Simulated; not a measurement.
# PtCoF6O, r2SCAN +U: a self-consistent calculation at fixed positions

Program: an electronic-structure code (development build), plane waves with its own PAW datasets. The cell is a crystal's, with a point defect. It was generated, and needn't be a real material.

## Input

Lengths are in Å, energies in eV and positions fractional. Keys for the starting density, mixing and convergence are left out.

```yaml
crystal:
  lattice:
    - [5.141281, -0.071236, -0.070458]
    - [-2.632332, 4.463538, 0.032888]
    - [-0.023741, -2.954433, 4.64788]
  atoms:
    - { symbol: Pt, position: [0.008272, 0.015819, 0.000253] }
    - { symbol: Co, position: [0.512474, 0.005741, 0.499838], spin: 3.0 }
    - { symbol: F, position: [0.24194, 0.867886, 0.743288] }
    - { symbol: F, position: [0.872116, 0.123942, 0.750903] }
    - { symbol: F, position: [0.652191, 0.529955, 0.751328] }
    - { symbol: F, position: [0.76276, 0.116804, 0.238885] }
    - { symbol: F, position: [0.125409, 0.88392, 0.246658] }
    - { symbol: F, position: [0.363267, 0.501796, 0.261424] }
    - { symbol: O, position: [0.843926, 0.611226, 0.389356] }
kpoints:
  mp_grid: { grid: [4, 5, 4], shift: [0.5, 0.5, 0.5] }
magnetization:
  spin_polarized: true
scf:
  occupations: { method: fermi_dirac }
hamiltonian:
  pseudopotentials: { kind: paw }
  xc: r2scan
  hubbard:
    sites: [{ species: Co, l: d, u_eff: 4.85 }]
    projectors: all-electron-ortho-atomic
total_charge: -2
basis:
  ecutwfc: 500
```

## Result

- Free energy: -23069.0920 eV per cell, -2563.2324 eV per atom (its zero depends on the PAW datasets)
- Energy extrapolated to zero smearing: -23069.0550 eV per cell
- Valence electrons: 85
- k-points at the start of the run: 40
- Spin: collinear
- Total spin moment of the cell: about 3.0 μB

Electrons near each atom are the smooth valence density's integral over a sphere (radii in Å: Pt 1.40, Co 1.39, F 0.96, O 0.95). The spheres may overlap, only waves up to 11 Å⁻¹ are summed, and the values aren't ionic charges. The spin moments are the program's own, from other spheres that don't overlap.

| Atom | Electrons | Spin moment, μB |
|---|---|---|
| Pt 1 | 17.96 | -0.70 |
| Co 2 | 16.69 | 2.50 |
| F 3 | 6.83 | -0.02 |
| F 4 | 6.87 | -0.03 |
| F 5 | 6.86 | 0.00 |
| F 6 | 6.87 | -0.01 |
| F 7 | 6.83 | 0.05 |
| F 8 | 6.87 | 0.02 |
| O 9 | 5.45 | 1.07 |

Eigenvalues of the Hubbard occupation matrices (spin up; spin down):

- Co 2 3d: 0.99 0.99 1.00 1.00 1.00; 0.05 0.10 0.14 1.00 1.00

Long-wave Fourier components of the smooth valence density, as its integral over the cell times exp(-iG·r), in electrons:

| h k l | d, Å | Re | Im |
|---|---|---|---|
| 0 0 1 | 4.645 | -4.50 | -3.45 |
| 1 -1 0 | 4.311 | 0.59 | -3.06 |
| 0 1 -1 | 4.221 | 2.29 | -5.96 |
| 1 0 0 | 4.159 | 4.15 | 5.20 |
| 1 0 -1 | 3.757 | 27.8 | -2.39 |
| 1 -1 1 | 3.740 | 28.0 | 3.00 |
| 0 1 0 | 3.734 | 27.7 | 2.84 |
| 1 -1 -1 | 2.786 | 18.9 | 3.90 |
| 0 1 -2 | 2.740 | 19.2 | 2.84 |
| 1 0 1 | 2.697 | 17.0 | -4.44 |
| 1 -2 1 | 2.590 | 11.5 | -0.29 |
| 2 -1 0 | 2.569 | 10.8 | -2.84 |
| 1 1 -1 | 2.529 | 9.65 | -3.27 |
| 1 0 -2 | 2.380 | -1.10 | -0.63 |

This state isn't known to be the ground state.
